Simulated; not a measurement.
# Y2Os4Si4, r2SCAN: a self-consistent calculation at fixed positions

Program: an electronic-structure code (development build), plane waves with its own PAW datasets. The cell is strained, with displaced atoms. It was generated, and needn't be a real material.

## Input

Lengths are in Å, energies in eV and positions fractional. Keys for the starting density, mixing and convergence are left out.

```yaml
crystal:
  lattice:
    - [-2.169682, 2.146612, 4.997072]
    - [4.220005, 0.014691, -0.057204]
    - [2.199065, 6.29717, -4.923652]
  atoms:
    - { symbol: "Y", position: [0.047432, 0.012495, 0.045403] }
    - { symbol: "Y", position: [0.437293, 0.967847, 0.516442] }
    - { symbol: Os, position: [0.169598, 0.248611, 0.622003] }
    - { symbol: Os, position: [0.587823, 0.253782, 0.109803] }
    - { symbol: Os, position: [0.377785, 0.771229, 0.885671] }
    - { symbol: Os, position: [0.899872, 0.78664, 0.355788] }
    - { symbol: Si, position: [0.103501, 0.443079, 0.275515] }
    - { symbol: Si, position: [0.58798, 0.391137, 0.785084] }
    - { symbol: Si, position: [0.437453, 0.612003, 0.206468] }
    - { symbol: Si, position: [0.947521, 0.668923, 0.725881] }
kpoints:
  mp_grid: { grid: [4, 5, 3], shift: [0.5, 0.0, 0.5] }
magnetization:
  spin_polarized: false
scf:
  occupations: { method: fermi_dirac, width: 0.1338 }
  lower_state_search: "off"
hamiltonian:
  pseudopotentials: { kind: paw }
  xc: r2scan
basis:
  ecutwfc: 500
```

## Result

- Free energy: -55868.2864 eV per cell, -5586.8286 eV per atom (its zero depends on the PAW datasets)
- Energy extrapolated to zero smearing: -55868.0896 eV per cell
- Valence electrons: 102
- k-points at the start of the run: 30
- Spin: not polarised

Electrons near each atom are the smooth valence density's integral over a sphere (radii in Å: Y 1.40, Os 1.40, Si 1.40). The spheres may overlap, only waves up to 11 Å⁻¹ are summed, and the values aren't ionic charges.

| Atom | Electrons |
|---|---|
| Y 1 | 9.01 |
| Y 2 | 8.99 |
| Os 3 | 15.02 |
| Os 4 | 14.91 |
| Os 5 | 14.99 |
| Os 6 | 14.85 |
| Si 7 | 4.00 |
| Si 8 | 4.03 |
| Si 9 | 4.21 |
| Si 10 | 3.86 |

Long-wave Fourier components of the smooth valence density, as its integral over the cell times exp(-iG·r), in electrons:

| h k l | d, Å | Re | Im |
|---|---|---|---|
| 0 0 1 | 7.717 | 2.98 | -2.74 |
| 1 0 0 | 5.243 | -3.48 | -12.2 |
| 1 0 -1 | 4.948 | -32.6 | 8.31 |
| 1 -1 -1 | 3.920 | 3.86 | 2.59 |
| 1 0 1 | 3.908 | 5.30 | -2.29 |
| 0 0 2 | 3.858 | 6.68 | -5.49 |
| 0 1 0 | 3.843 | 11.7 | 1.42 |
| 1 -1 0 | 3.719 | 3.99 | -7.72 |
| 0 1 1 | 3.706 | 0.59 | -2.03 |
| 1 0 -2 | 3.560 | -1.06 | -8.22 |
| 1 -1 -2 | 3.307 | -0.29 | 5.66 |
| 0 1 -1 | 3.224 | -2.48 | 0.52 |
| 0 1 2 | 2.995 | -22.6 | -3.53 |
| 1 -1 1 | 2.973 | -21.2 | -4.69 |

This state isn't known to be the ground state.
